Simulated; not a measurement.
# O2LiCr, PBE: a self-consistent calculation at fixed positions

Program: an electronic-structure code (development build), plane waves with its own PAW datasets. The cell is strained, with displaced atoms. It was generated, and needn't be a real material.

## Input

Lengths are in Å, energies in eV and positions fractional. Keys for the starting density, mixing and convergence are left out.

```yaml
crystal:
  lattice:
    - [2.956974, -0.011769, 0.003151]
    - [-1.488679, 2.569264, -0.00713]
    - [0.01202, -1.71955, 4.913761]
  atoms:
    - { symbol: O, position: [0.296264, 0.55268, 0.730553] }
    - { symbol: O, position: [0.821236, 0.587599, 0.264938] }
    - { symbol: Li, position: [0.049955, 0.070344, 0.990337] }
    - { symbol: Cr, position: [0.513729, 0.060602, 0.556179] }
kpoints:
  mp_grid: { grid: [7, 7, 4], shift: [0.0, 0.0, 0.0] }
magnetization:
  spin_polarized: false
scf:
  occupations: { method: fermi_dirac }
  lower_state_search: "off"
hamiltonian:
  pseudopotentials: { kind: paw }
  xc: pbe
basis:
  ecutwfc: 420
```

## Result

- Free energy: -4718.5012 eV per cell, -1179.6253 eV per atom (its zero depends on the PAW datasets)
- Energy extrapolated to zero smearing: -4718.4241 eV per cell
- Valence electrons: 29
- k-points at the start of the run: 99
- Spin: not polarised

Electrons near each atom are the smooth valence density's integral over a sphere (radii in Å: O 0.95, Li 1.40, Cr 1.40). The spheres may overlap, only waves up to 11 Å⁻¹ are summed, and the values aren't ionic charges.

| Atom | Electrons |
|---|---|
| O 1 | 5.80 |
| O 2 | 5.58 |
| Li 3 | 3.23 |
| Cr 4 | 14.14 |

Long-wave Fourier components of the smooth valence density, as the integral over the cell of the density times exp(-iG·r), in electrons:

| h k l | d, Å | Re | Im |
|---|---|---|---|
| 0 0 1 | 4.910 | -9.77 | 4.07 |
| 1 -1 0 | 2.530 | -5.96 | -2.16 |
| 0 1 -1 | 2.527 | -6.76 | -0.59 |
| 1 0 0 | 2.515 | -5.99 | -0.05 |
| 0 0 2 | 2.455 | 0.27 | -5.27 |
| 1 -1 1 | 2.430 | 2.10 | -0.80 |
| 0 1 0 | 2.418 | 2.13 | -0.48 |
| 1 0 -1 | 2.412 | 2.22 | 4.33 |
| 0 1 -2 | 2.108 | 13.6 | -1.46 |
| 1 -1 -1 | 2.104 | 13.4 | 4.68 |
| 1 0 1 | 2.098 | 13.7 | -5.54 |
| 1 -1 2 | 1.941 | -3.42 | 3.00 |
| 0 1 1 | 1.930 | -2.29 | 3.17 |
| 1 0 -2 | 1.929 | -3.10 | -4.60 |

This state isn't known to be the ground state. Spin polarisation was switched off, and a magnetic state may lie much lower.
